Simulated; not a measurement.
# Li2P2H4O4, PBE: a self-consistent calculation at fixed positions

Program: an electronic-structure code (development build), plane waves with its own PAW datasets. The cell is strained, with displaced atoms. It was generated, and needn't be a real material.

## Input

Lengths are in Å, energies in eV and positions fractional. Keys for the starting density, mixing and convergence are left out.

```yaml
crystal:
  lattice:
    - [0.101185, 5.049228, 0.047033]
    - [4.438903, -2.435487, -0.041917]
    - [1.991966, -0.015971, -6.08179]
  atoms:
    - { symbol: Li, position: [0.254378, 0.985937, 0.014395] }
    - { symbol: Li, position: [0.741354, 0.97738, 0.99524] }
    - { symbol: P, position: [0.810919, 0.637076, 0.736983] }
    - { symbol: P, position: [0.185314, 0.38678, 0.268129] }
    - { symbol: H, position: [0.665186, 0.696183, 0.585668] }
    - { symbol: H, position: [0.969193, 0.308995, 0.429876] }
    - { symbol: H, position: [0.341504, 0.326383, 0.417397] }
    - { symbol: H, position: [0.027339, 0.700989, 0.590524] }
    - { symbol: O, position: [0.920551, 0.82724, 0.870018] }
    - { symbol: O, position: [0.1007, 0.180338, 0.134527] }
    - { symbol: O, position: [0.651843, 0.316503, 0.843433] }
    - { symbol: O, position: [0.361459, 0.711495, 0.173591] }
kpoints:
  mp_grid: { grid: [4, 4, 3], shift: [0.0, 0.5, 0.5] }
magnetization:
  spin_polarized: false
scf:
  occupations: { method: fermi_dirac }
  lower_state_search: "off"
hamiltonian:
  pseudopotentials: { kind: paw }
  xc: pbe
basis:
  ecutwfc: 420
```

## Result

- Free energy: -4257.1239 eV per cell, -354.7603 eV per atom (its zero depends on the PAW datasets)
- Energy extrapolated to zero smearing: -4257.1239 eV per cell
- Valence electrons: 44
- k-points at the start of the run: 24
- Spin: not polarised

Electrons near each atom are the smooth valence density's integral over a sphere (radii in Å: Li 1.40, P 1.39, H 0.66, O 0.95). The spheres may overlap, only waves up to 11 Å⁻¹ are summed, and the values aren't ionic charges.

| Atom | Electrons |
|---|---|
| Li 1 | 4.39 |
| Li 2 | 4.17 |
| P 3 | 9.70 |
| P 4 | 9.15 |
| H 5 | 0.91 |
| H 6 | 0.84 |
| H 7 | 0.90 |
| H 8 | 0.89 |
| O 9 | 6.11 |
| O 10 | 6.00 |
| O 11 | 6.09 |
| O 12 | 6.09 |

Long-wave Fourier components of the smooth valence density, as its integral over the cell times exp(-iG·r), in electrons:

| h k l | d, Å | Re | Im |
|---|---|---|---|
| 0 0 1 | 6.073 | 14.5 | -0.43 |
| 1 0 0 | 4.426 | 5.30 | -0.29 |
| 1 -1 0 | 4.260 | 6.18 | -0.49 |
| 0 1 0 | 4.258 | 0.62 | 1.01 |
| 0 1 1 | 4.157 | 3.50 | -0.17 |
| 1 0 1 | 3.858 | -14.8 | 0.98 |
| 1 -1 -1 | 3.812 | -14.0 | -1.63 |
| 1 0 -1 | 3.349 | 16.5 | -0.50 |
| 1 -1 1 | 3.234 | 16.3 | -0.36 |
| 0 1 -1 | 3.062 | 8.61 | 0.59 |
| 0 0 2 | 3.036 | -3.27 | 0.29 |
| 0 1 2 | 2.951 | 8.57 | -1.59 |
| 1 -1 -2 | 2.704 | -7.79 | -0.47 |
| 1 0 2 | 2.696 | -8.26 | 0.97 |

This state isn't known to be the ground state.
